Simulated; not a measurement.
# GdRh5, r2SCAN: a self-consistent calculation at fixed positions

Program: an electronic-structure code (development build), plane waves with its own PAW datasets. The cell matches entry 1523670 of the Crystallography Open Database, at 0.991 times its volume per atom.

## Input

Lengths are in Å, energies in eV and positions fractional. Keys for the starting density, mixing and convergence are left out.

```yaml
crystal:
  lattice:
    - [5.152851, 0.0, 0.0]
    - [-2.576426, 4.462501, 0.0]
    - [0.0, 0.0, 4.293378]
  atoms:
    - { symbol: Gd, position: [0.0, 0.0, 0.0] }
    - { symbol: Rh, position: [0.5, 0.0, 0.5] }
    - { symbol: Rh, position: [0.5, 0.5, 0.5] }
    - { symbol: Rh, position: [0.0, 0.5, 0.5] }
    - { symbol: Rh, position: [0.3333, 0.6667, 0.0] }
    - { symbol: Rh, position: [0.6666, 0.3333, 0.0] }
kpoints:
  mp_grid: { grid: [4, 4, 4], shift: [0.0, 0.0, 0.0] }
magnetization:
  spin_polarized: false
scf:
  occupations: { method: methfessel_paxton, width: 0.0172 }
hamiltonian:
  pseudopotentials: { kind: paw }
  xc: r2scan
basis:
  ecutwfc: 500
```

## Result

- Free energy: -41416.0546 eV per cell, -6902.6758 eV per atom (its zero depends on the PAW datasets)
- Energy extrapolated to zero smearing: -41416.0545 eV per cell
- Valence electrons: 103
- k-points at the start of the run: 36 (the crystal's symmetry wasn't imposed)
- Spin: not polarised

Electrons near each atom are the smooth valence density's integral over a sphere (radii in Å: Gd 1.40, Rh 1.40). The spheres may overlap, only waves up to 11 Å⁻¹ are summed, and the values aren't ionic charges.

| Atom | Electrons |
|---|---|
| Gd 1 | 15.84 |
| Rh 2 | 16.51 |
| Rh 3 | 16.52 |
| Rh 4 | 16.52 |
| Rh 5 | 16.47 |
| Rh 6 | 16.47 |

Long-wave Fourier components of the smooth valence density, as its integral over the cell times exp(-iG·r), in electrons:

| h k l | d, Å | Re | Im |
|---|---|---|---|
| 0 1 0 | 4.463 | -13.6 | 0.00 |
| 1 -1 0 | 4.463 | -13.6 | 0.00 |
| 1 0 0 | 4.463 | -13.6 | 0.00 |
| 0 0 1 | 4.293 | 0.06 | 0.00 |
| 0 1 1 | 3.094 | 10.7 | 0.00 |
| 0 1 -1 | 3.094 | 10.7 | 0.00 |
| 1 -1 1 | 3.094 | 10.7 | 0.00 |
| 1 -1 -1 | 3.094 | 10.7 | 0.00 |
| 1 0 1 | 3.094 | 10.7 | 0.00 |
| 1 0 -1 | 3.094 | 10.7 | 0.00 |
| 1 -2 0 | 2.576 | 18.2 | 0.01 |
| 1 1 0 | 2.576 | 18.2 | 0.01 |
| 2 -1 0 | 2.576 | 18.2 | 0.01 |
| 0 2 0 | 2.231 | 23.2 | 0.00 |

This state isn't known to be the ground state.
